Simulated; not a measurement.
# K2LiVCl6, PBE +U: a self-consistent calculation at fixed positions

Program: an electronic-structure code (development build), plane waves with its own PAW datasets. The cell is a known structure type with other elements put in, at an estimated volume. It was generated, and needn't be a real material.

## Input

Lengths are in Å, energies in eV and positions fractional. Keys for the starting density, mixing and convergence are left out.

```yaml
crystal:
  lattice:
    - [0.0, 5.06081548, 5.06081548]
    - [5.06081548, 0.0, 5.06081548]
    - [5.06081548, 5.06081548, 0.0]
  atoms:
    - { symbol: K, position: [0.25, 0.25, 0.25] }
    - { symbol: K, position: [0.75, 0.75, 0.75] }
    - { symbol: Li, position: [0.5, 0.5, 0.5] }
    - { symbol: V, position: [0.0, 0.0, 0.0], spin: 2.0 }
    - { symbol: Cl, position: [0.23135, 0.76865, 0.76865] }
    - { symbol: Cl, position: [0.76865, 0.23135, 0.76865] }
    - { symbol: Cl, position: [0.76865, 0.23135, 0.23135] }
    - { symbol: Cl, position: [0.23135, 0.76865, 0.23135] }
    - { symbol: Cl, position: [0.76865, 0.76865, 0.23135] }
    - { symbol: Cl, position: [0.23135, 0.23135, 0.76865] }
kpoints:
  mp_grid: { grid: [3, 3, 3], shift: [0.0, 0.0, 0.0] }
magnetization:
  spin_polarized: true
scf:
  occupations: { method: fermi_dirac }
  lower_state_search: "off"
hamiltonian:
  pseudopotentials: { kind: paw }
  xc: pbe
  hubbard:
    projectors: all-electron-ortho-atomic
    sites: [{ species: V, l: d, u_eff: 5.7 }]
total_charge: -1
basis:
  ecutwfc: 420
```

## Result

- Free energy: -12679.2135 eV per cell, -1267.9214 eV per atom (its zero depends on the PAW datasets)
- Energy extrapolated to zero smearing: -12679.2135 eV per cell
- Valence electrons: 77
- k-points at the start of the run: 4
- Spin: collinear
- Total spin moment of the cell: about 3.0 μB

Electrons near each atom are the smooth valence density's integral over a sphere (radii in Å: K 1.40, Li 1.40, V 1.40, Cl 1.28). The spheres may overlap, only waves up to 11 Å⁻¹ are summed, and the values aren't ionic charges. The spin moments are the program's own, from other spheres that don't overlap.

| Atom | Electrons | Spin moment, μB |
|---|---|---|
| K 1 | 7.79 | 0.00 |
| K 2 | 7.79 | 0.00 |
| Li 3 | 2.40 | 0.00 |
| V 4 | 12.44 | 2.38 |
| Cl 5 | 6.32 | 0.00 |
| Cl 6 | 6.32 | 0.00 |
| Cl 7 | 6.32 | 0.00 |
| Cl 8 | 6.32 | 0.00 |
| Cl 9 | 6.32 | 0.00 |
| Cl 10 | 6.32 | 0.00 |

Eigenvalues of the Hubbard occupation matrices (spin up; spin down):

- V 4 3d: 0.17 0.17 0.98 0.98 0.98; 0.04 0.04 0.04 0.14 0.14

Long-wave Fourier components of the smooth valence density, as its integral over the cell times exp(-iG·r), in electrons:

| h k l | d, Å | Re | Im |
|---|---|---|---|
| 0 1 0 | 5.844 | 13.0 | 0.00 |
| 1 0 0 | 5.844 | 13.0 | 0.00 |
| 1 1 1 | 5.844 | 13.0 | 0.00 |
| 0 0 1 | 5.844 | 13.0 | 0.00 |
| 0 1 1 | 5.061 | 10.7 | 0.00 |
| 1 0 1 | 5.061 | 10.7 | 0.00 |
| 1 1 0 | 5.061 | 10.7 | 0.00 |
| 0 1 -1 | 3.579 | 14.3 | 0.00 |
| 1 0 -1 | 3.579 | 14.3 | 0.00 |
| 1 1 2 | 3.579 | 14.3 | 0.00 |
| 1 2 1 | 3.579 | 14.3 | 0.00 |
| 1 -1 0 | 3.579 | 14.3 | 0.00 |
| 2 1 1 | 3.579 | 14.3 | 0.00 |
| 0 1 2 | 3.052 | 5.87 | 0.00 |

This state isn't known to be the ground state.
